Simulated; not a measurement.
# Br2Sb2N4Mn2, PBEsol: a self-consistent calculation at fixed positions

Program: an electronic-structure code (development build), plane waves with its own PAW datasets. The cell is a known structure type with other elements put in, at an estimated volume. It was generated, and needn't be a real material.

## Input

Lengths are in Å, energies in eV and positions fractional. Keys for the starting density, mixing and convergence are left out.

```yaml
crystal:
  lattice:
    - [0.0, 3.546724, 0.0]
    - [5.852328, -1.773362, 0.0]
    - [0.196823, 0.0, -8.878033]
  atoms:
    - { symbol: Br, position: [0.36336, 0.72672, 0.9229] }
    - { symbol: Br, position: [0.63664, 0.27328, 0.0771] }
    - { symbol: Sb, position: [0.29385, 0.5877, 0.31524] }
    - { symbol: Sb, position: [0.70615, 0.4123, 0.68476] }
    - { symbol: "N", position: [0.07442, 0.14884, 0.74199] }
    - { symbol: "N", position: [0.92558, 0.85116, 0.25801] }
    - { symbol: "N", position: [0.3611, 0.7222, 0.55477] }
    - { symbol: "N", position: [0.6389, 0.2778, 0.44523] }
    - { symbol: Mn, position: [0.0, 0.0, 0.5] }
    - { symbol: Mn, position: [0.0, 0.0, 0.0] }
kpoints:
  mp_grid: { grid: [5, 3, 2], shift: [0.5, 0.5, 0.0] }
magnetization:
  spin_polarized: false
scf:
  occupations: { method: fermi_dirac }
  lower_state_search: "off"
hamiltonian:
  pseudopotentials: { kind: paw }
  xc: pbesol
basis:
  ecutwfc: 420
```

## Result

- Free energy: -27531.1654 eV per cell, -2753.1165 eV per atom (its zero depends on the PAW datasets)
- Energy extrapolated to zero smearing: -27530.8923 eV per cell
- Valence electrons: 94
- k-points at the start of the run: 16
- Spin: not polarised

Electrons near each atom are the smooth valence density's integral over a sphere (radii in Å: Br 1.40, Sb 1.40, N 1.02, Mn 1.40). The spheres may overlap, only waves up to 11 Å⁻¹ are summed, and the values aren't ionic charges.

| Atom | Electrons |
|---|---|
| Br 1 | 6.07 |
| Br 2 | 6.07 |
| Sb 3 | 12.82 |
| Sb 4 | 12.82 |
| N 5 | 4.45 |
| N 6 | 4.45 |
| N 7 | 4.44 |
| N 8 | 4.44 |
| Mn 9 | 13.83 |
| Mn 10 | 14.21 |

Long-wave Fourier components of the smooth valence density, as its integral over the cell times exp(-iG·r), in electrons:

| h k l | d, Å | Re | Im |
|---|---|---|---|
| 0 0 1 | 8.878 | -9.40 | 0.00 |
| 0 1 0 | 5.851 | 7.52 | 0.00 |
| 0 1 1 | 4.936 | 18.7 | 0.00 |
| 0 1 -1 | 4.836 | -2.86 | 0.00 |
| 0 0 2 | 4.439 | 12.6 | 0.00 |
| 0 1 2 | 3.575 | 18.6 | 0.00 |
| 0 1 -2 | 3.499 | 36.9 | 0.00 |
| 1 0 0 | 3.394 | 14.1 | 0.00 |
| 1 -1 0 | 3.394 | 14.1 | 0.00 |
| 1 0 1 | 3.177 | -6.67 | 0.00 |
| 1 -1 -1 | 3.177 | -6.67 | 0.00 |
| 1 0 -1 | 3.164 | 11.4 | 0.00 |
| 1 -1 1 | 3.164 | 11.4 | 0.00 |
| 0 0 3 | 2.959 | 14.7 | 0.00 |

This state isn't known to be the ground state.
